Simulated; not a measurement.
# Ge2Mn2Ca, a composed functional: a self-consistent calculation at fixed positions

Program: an electronic-structure code (development build), plane waves with its own PAW datasets. The cell is strained, with displaced atoms. It was generated, and needn't be a real material.

## Input

Lengths are in Å, energies in eV and positions fractional. Keys for the starting density, mixing and convergence are left out.

```yaml
crystal:
  lattice:
    - [0.086513, 3.998024, 0.033189]
    - [4.019937, 0.086513, -0.020337]
    - [2.079755, 1.998972, -5.351164]
  atoms:
    - { symbol: Ge, position: [0.396753, 0.329675, 0.241697] }
    - { symbol: Ge, position: [0.574558, 0.606819, 0.790925] }
    - { symbol: Mn, position: [0.72084, 0.236633, 0.509394] }
    - { symbol: Mn, position: [0.272052, 0.712292, 0.483335] }
    - { symbol: Ca, position: [0.01733, 0.98003, 0.990685] }
kpoints:
  mp_grid: { grid: [5, 5, 4], shift: [0.5, 0.0, 0.5] }
magnetization:
  spin_polarized: false
scf:
  occupations: { method: gaussian, width: 0.0127 }
  lower_state_search: "off"
hamiltonian:
  pseudopotentials: { kind: paw }
  xc: { exchange: { rpbe: 0.85, pbe: 0.15 }, correlation: lda }
basis:
  ecutwfc: 420
```

## Result

- Free energy: -18371.1376 eV per cell, -3674.2275 eV per atom (its zero depends on the PAW datasets)
- Energy extrapolated to zero smearing: -18371.1370 eV per cell
- Valence electrons: 68
- k-points at the start of the run: 50
- Spin: not polarised

Electrons near each atom are the smooth valence density's integral over a sphere (radii in Å: Ge 1.40, Mn 1.40, Ca 1.40). The spheres may overlap, only waves up to 11 Å⁻¹ are summed, and the values aren't ionic charges.

| Atom | Electrons |
|---|---|
| Ge 1 | 13.42 |
| Ge 2 | 13.29 |
| Mn 3 | 14.63 |
| Mn 4 | 14.60 |
| Ca 5 | 8.57 |

Long-wave Fourier components of the smooth valence density, as its integral over the cell times exp(-iG·r), in electrons:

| h k l | d, Å | Re | Im |
|---|---|---|---|
| 0 0 1 | 5.357 | -14.7 | -0.52 |
| 0 1 1 | 3.774 | -8.31 | 0.10 |
| 1 0 0 | 3.764 | -15.6 | -2.48 |
| 0 1 0 | 3.748 | -8.89 | -2.23 |
| 1 0 1 | 3.723 | -5.71 | -0.09 |
| 1 1 1 | 2.896 | 4.17 | -0.23 |
| 1 -1 0 | 2.773 | 3.53 | -0.49 |
| 1 0 -1 | 2.685 | 16.7 | 0.51 |
| 0 1 2 | 2.683 | 7.32 | 0.23 |
| 0 0 2 | 2.678 | 7.02 | 5.03 |
| 0 1 -1 | 2.655 | 16.3 | 3.86 |
| 1 0 2 | 2.641 | 16.6 | -1.30 |
| 1 1 0 | 2.552 | 25.5 | 4.18 |
| 1 1 2 | 2.543 | 25.8 | 5.10 |

This state isn't known to be the ground state.
